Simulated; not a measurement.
# Ca4Cd2As4, r2SCAN: a self-consistent calculation at fixed positions

Program: an electronic-structure code (development build), plane waves with its own PAW datasets. The cell is a known structure type with other elements put in, then strained and with its atoms displaced. It was generated, and needn't be a real material.

## Input

Lengths are in Å, energies in eV and positions fractional. Keys for the starting density, mixing and convergence are left out.

```yaml
crystal:
  lattice:
    - [4.33841, 0.011856, 0.049681]
    - [2.146665, -8.025282, -0.056093]
    - [-0.084798, -0.072664, -7.169924]
  atoms:
    - { symbol: Ca, position: [0.269109, 0.422093, 0.404564] }
    - { symbol: Ca, position: [0.742342, 0.560603, 0.938683] }
    - { symbol: Ca, position: [0.476942, 0.059448, 0.740043] }
    - { symbol: Ca, position: [0.512679, 0.940422, 0.23437] }
    - { symbol: Cd, position: [0.095034, 0.791661, 0.586628] }
    - { symbol: Cd, position: [0.896773, 0.168865, 0.105361] }
    - { symbol: As, position: [0.104072, 0.872886, 0.936616] }
    - { symbol: As, position: [0.915941, 0.129842, 0.443002] }
    - { symbol: As, position: [0.340949, 0.322473, 0.946476] }
    - { symbol: As, position: [0.725614, 0.656362, 0.473465] }
kpoints:
  mp_grid: { grid: [4, 3, 3], shift: [0.0, 0.5, 0.5] }
magnetization:
  spin_polarized: false
scf:
  occupations: { method: fermi_dirac, width: 0.0547 }
  lower_state_search: "off"
hamiltonian:
  pseudopotentials: { kind: paw }
  xc: r2scan
basis:
  ecutwfc: 500
```

## Result

- Free energy: -43290.8774 eV per cell, -4329.0877 eV per atom (its zero depends on the PAW datasets)
- Energy extrapolated to zero smearing: -43290.8774 eV per cell
- Valence electrons: 140
- k-points at the start of the run: 19
- Spin: not polarised

Electrons near each atom are the smooth valence density's integral over a sphere (radii in Å: Ca 1.40, Cd 1.40, As 1.40). The spheres may overlap, only waves up to 11 Å⁻¹ are summed, and the values aren't ionic charges.

| Atom | Electrons |
|---|---|
| Ca 1 | 8.39 |
| Ca 2 | 8.35 |
| Ca 3 | 8.55 |
| Ca 4 | 8.50 |
| Cd 5 | 18.96 |
| Cd 6 | 18.98 |
| As 7 | 14.23 |
| As 8 | 14.25 |
| As 9 | 14.24 |
| As 10 | 14.35 |

Long-wave Fourier components of the smooth valence density, as its integral over the cell times exp(-iG·r), in electrons:

| h k l | d, Å | Re | Im |
|---|---|---|---|
| 0 1 0 | 8.030 | 20.0 | -0.26 |
| 0 0 1 | 7.167 | -0.83 | -0.57 |
| 0 1 1 | 5.401 | -12.9 | -26.3 |
| 0 1 -1 | 5.295 | 20.4 | -22.3 |
| 1 0 0 | 4.193 | 22.6 | 0.75 |
| 1 1 0 | 4.182 | 16.8 | 4.00 |
| 0 2 0 | 4.015 | -16.0 | -6.12 |
| 1 0 -1 | 3.664 | -21.3 | -4.04 |
| 1 1 -1 | 3.639 | 16.5 | -0.37 |
| 1 1 1 | 3.586 | -8.83 | -4.74 |
| 0 0 2 | 3.584 | 40.9 | 6.96 |
| 1 0 1 | 3.576 | 8.97 | -8.57 |
| 0 2 1 | 3.533 | -6.89 | 12.0 |
| 0 2 -1 | 3.473 | 15.7 | 18.8 |

This state isn't known to be the ground state.
